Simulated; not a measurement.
# Cd2Cl2B2H2, r2SCAN: a self-consistent calculation at fixed positions

Program: an electronic-structure code (development build), plane waves with its own PAW datasets. The cell is a known structure type with other elements put in, then strained and with its atoms displaced. It was generated, and needn't be a real material.

## Input

Lengths are in Å, energies in eV and positions fractional. Keys for the starting density, mixing and convergence are left out.

```yaml
crystal:
  lattice:
    - [1.863675, 3.156059, 0.008342]
    - [-1.860855, 3.154431, 0.018365]
    - [-0.028124, 0.043266, 10.514137]
  atoms:
    - { symbol: Cd, position: [0.325683, 0.36166, 0.011477] }
    - { symbol: Cd, position: [0.662504, 0.683819, 0.502296] }
    - { symbol: Cl, position: [0.374432, 0.323228, 0.343693] }
    - { symbol: Cl, position: [0.652694, 0.683137, 0.831871] }
    - { symbol: B, position: [0.989805, 0.98267, 0.095544] }
    - { symbol: B, position: [0.064364, 0.984181, 0.610771] }
    - { symbol: H, position: [0.99587, 0.022719, 0.992822] }
    - { symbol: H, position: [0.010888, 0.983662, 0.486555] }
kpoints:
  mp_grid: { grid: [6, 6, 2], shift: [0.0, 0.0, 0.5] }
magnetization:
  spin_polarized: false
scf:
  occupations: { method: methfessel_paxton, width: 0.0747 }
  lower_state_search: "off"
hamiltonian:
  pseudopotentials: { kind: paw }
  xc: r2scan
basis:
  ecutwfc: 500
```

## Result

- Free energy: -19041.9020 eV per cell, -2380.2377 eV per atom (its zero depends on the PAW datasets)
- Energy extrapolated to zero smearing: -19041.9020 eV per cell
- Valence electrons: 62
- k-points at the start of the run: 36
- Spin: not polarised

Electrons near each atom are the smooth valence density's integral over a sphere (radii in Å: Cd 1.40, Cl 1.28, B 1.15, H 0.66). The spheres may overlap, only waves up to 11 Å⁻¹ are summed, and the values aren't ionic charges.

| Atom | Electrons |
|---|---|
| Cd 1 | 18.83 |
| Cd 2 | 18.82 |
| Cl 3 | 6.21 |
| Cl 4 | 6.16 |
| B 5 | 2.81 |
| B 6 | 2.45 |
| H 7 | 0.93 |
| H 8 | 0.76 |

Long-wave Fourier components of the smooth valence density, as its integral over the cell times exp(-iG·r), in electrons:

| h k l | d, Å | Re | Im |
|---|---|---|---|
| 0 0 1 | 10.514 | -0.29 | -0.68 |
| 0 0 2 | 5.257 | 31.9 | 2.85 |
| 0 0 3 | 3.505 | -0.06 | -3.75 |
| 1 0 0 | 3.209 | -14.5 | -0.60 |
| 0 1 0 | 3.206 | -13.7 | 2.49 |
| 1 1 0 | 3.155 | -12.2 | 1.50 |
| 0 1 1 | 3.074 | -9.46 | -18.9 |
| 1 0 -1 | 3.069 | 6.91 | -20.9 |
| 1 0 1 | 3.069 | -3.82 | -19.6 |
| 0 1 -1 | 3.059 | 3.46 | -20.1 |
| 1 1 1 | 3.029 | 9.43 | 20.3 |
| 1 1 -1 | 3.015 | -4.54 | 20.9 |
| 0 1 2 | 2.748 | -10.8 | -1.19 |
| 1 0 -2 | 2.739 | -6.94 | 3.37 |

This state isn't known to be the ground state.
